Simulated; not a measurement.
# Br6Gd4, r2SCAN: a self-consistent calculation at fixed positions

Program: an electronic-structure code (development build), plane waves with its own PAW datasets. The cell matches entry 1532281 of the Crystallography Open Database, at 1.009 times its volume per atom.

## Input

Lengths are in Å, energies in eV and positions fractional. Keys for the starting density, mixing and convergence are left out.

```yaml
crystal:
  lattice:
    - [8.23364043, 1.99747776, 0.0]
    - [8.23364043, -1.99747776, 0.0]
    - [5.27320086, 0.0, -9.40826568]
  atoms:
    - { symbol: Br, position: [0.9523, 0.9523, 0.7312] }
    - { symbol: Br, position: [0.0477, 0.0477, 0.2688] }
    - { symbol: Br, position: [0.7709, 0.7709, 0.1187] }
    - { symbol: Br, position: [0.2291, 0.2291, 0.8813] }
    - { symbol: Gd, position: [0.4172, 0.4172, 0.9523] }
    - { symbol: Gd, position: [0.5828, 0.5828, 0.0477] }
    - { symbol: Gd, position: [0.1333, 0.1333, 0.7141] }
    - { symbol: Gd, position: [0.8667, 0.8667, 0.2859] }
    - { symbol: Br, position: [0.6597, 0.6597, 0.4875] }
    - { symbol: Br, position: [0.3403, 0.3403, 0.5125] }
kpoints:
  mp_grid: { grid: [5, 5, 2], shift: [0.5, 0.5, 0.5] }
magnetization:
  spin_polarized: false
scf:
  occupations: { method: gaussian, width: 0.0224 }
  lower_state_search: standard
hamiltonian:
  pseudopotentials: { kind: paw }
  xc: r2scan
basis:
  ecutwfc: 500
```

## Result

- Free energy: -54128.1360 eV per cell, -5412.8136 eV per atom (its zero depends on the PAW datasets)
- Energy extrapolated to zero smearing: -54128.1359 eV per cell
- Valence electrons: 114
- k-points at the start of the run: 15
- Spin: not polarised

Electrons near each atom are the smooth valence density's integral over a sphere (radii in Å: Br 1.40, Gd 1.40). The spheres may overlap, only waves up to 11 Å⁻¹ are summed, and the values aren't ionic charges.

| Atom | Electrons |
|---|---|
| Br 1 | 6.17 |
| Br 2 | 6.17 |
| Br 3 | 6.18 |
| Br 4 | 6.18 |
| Gd 5 | 15.83 |
| Gd 6 | 15.83 |
| Gd 7 | 15.82 |
| Gd 8 | 15.82 |
| Br 9 | 6.15 |
| Br 10 | 6.15 |

Long-wave Fourier components of the smooth valence density, as its integral over the cell times exp(-iG·r), in electrons:

| h k l | d, Å | Re | Im |
|---|---|---|---|
| 0 0 1 | 9.408 | 19.6 | 0.00 |
| 1 1 1 | 7.854 | 29.3 | 0.00 |
| 1 1 0 | 7.182 | 6.24 | 0.00 |
| 1 1 2 | 5.298 | -19.8 | 0.00 |
| 1 1 -1 | 4.706 | -4.85 | 0.00 |
| 0 0 2 | 4.704 | -0.82 | 0.00 |
| 2 2 1 | 4.086 | -17.9 | 0.00 |
| 2 2 2 | 3.927 | -9.02 | 0.00 |
| 0 1 0 | 3.849 | -0.33 | 0.00 |
| 1 0 0 | 3.849 | -0.33 | 0.00 |
| 1 0 1 | 3.738 | 5.19 | 0.00 |
| 0 1 1 | 3.738 | 5.19 | 0.00 |
| 2 2 0 | 3.591 | -30.8 | 0.00 |
| 1 1 3 | 3.589 | -14.9 | 0.00 |

This state isn't known to be the ground state.
